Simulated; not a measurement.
# Os4Th2, a composed functional: a self-consistent calculation at fixed positions

Program: an electronic-structure code (development build), plane waves with its own PAW datasets. The cell is disordered. It was generated, and needn't be a real material.

## Input

Lengths are in Å, energies in eV and positions fractional. Keys for the starting density, mixing and convergence are left out.

```yaml
crystal:
  lattice:
    - [4.868664, 0.998462, 0.043613]
    - [1.247881, 5.911457, -0.455731]
    - [0.120415, -1.018376, 4.667718]
  atoms:
    - { symbol: Os, position: [0.604767, 0.688796, 0.894567] }
    - { symbol: Os, position: [0.695584, 0.868798, 0.500696] }
    - { symbol: Os, position: [0.573438, 0.277392, 0.854658] }
    - { symbol: Os, position: [0.076617, 0.99902, 0.943014] }
    - { symbol: Th, position: [0.089562, 0.258952, 0.531706] }
    - { symbol: Th, position: [0.303313, 0.647217, 0.377294] }
kpoints:
  mp_grid: { grid: [4, 4, 4], shift: [0.5, 0.0, 0.5] }
magnetization:
  spin_polarized: false
scf:
  occupations: { method: fermi_dirac }
  lower_state_search: "off"
hamiltonian:
  pseudopotentials: { kind: paw }
  xc:
    exchange: { pbe: { weight: 1.0, kappa: 0.482, mu: 0.1658 } }
    correlation: { pbe: { weight: 1.0, beta: 0.046 } }
basis:
  ecutwfc: 420
```

## Result

- Free energy: -71488.4203 eV per cell, -11914.7367 eV per atom (its zero depends on the PAW datasets)
- Energy extrapolated to zero smearing: -71488.3131 eV per cell
- Valence electrons: 88
- k-points at the start of the run: 32
- Spin: not polarised

Electrons near each atom are the smooth valence density's integral over a sphere (radii in Å: Os 1.40, Th 1.40). The spheres may overlap, only waves up to 11 Å⁻¹ are summed, and the values aren't ionic charges.

| Atom | Electrons |
|---|---|
| Os 1 | 15.08 |
| Os 2 | 15.14 |
| Os 3 | 15.21 |
| Os 4 | 15.03 |
| Th 5 | 8.86 |
| Th 6 | 9.00 |

Long-wave Fourier components of the smooth valence density, as its integral over the cell times exp(-iG·r), in electrons:

| h k l | d, Å | Re | Im |
|---|---|---|---|
| 0 1 0 | 5.310 | 9.64 | 7.42 |
| 0 0 1 | 4.564 | 4.40 | 18.2 |
| 1 0 0 | 4.532 | -10.3 | 8.40 |
| 1 1 0 | 4.470 | 6.25 | -6.35 |
| 0 1 -1 | 4.117 | -5.87 | -6.97 |
| 1 1 -1 | 3.439 | 16.0 | -10.8 |
| 1 0 1 | 3.415 | -11.4 | -7.66 |
| 1 0 -1 | 3.047 | 5.10 | 5.58 |
| 0 1 1 | 3.043 | 5.46 | -2.62 |
| 1 1 1 | 2.994 | 19.4 | -5.02 |
| 1 -1 0 | 2.908 | 16.7 | 5.71 |
| 1 2 0 | 2.859 | 8.78 | -8.51 |
| 1 -1 1 | 2.765 | 13.4 | -10.5 |
| 1 2 -1 | 2.749 | 22.2 | -19.6 |

This state isn't known to be the ground state.
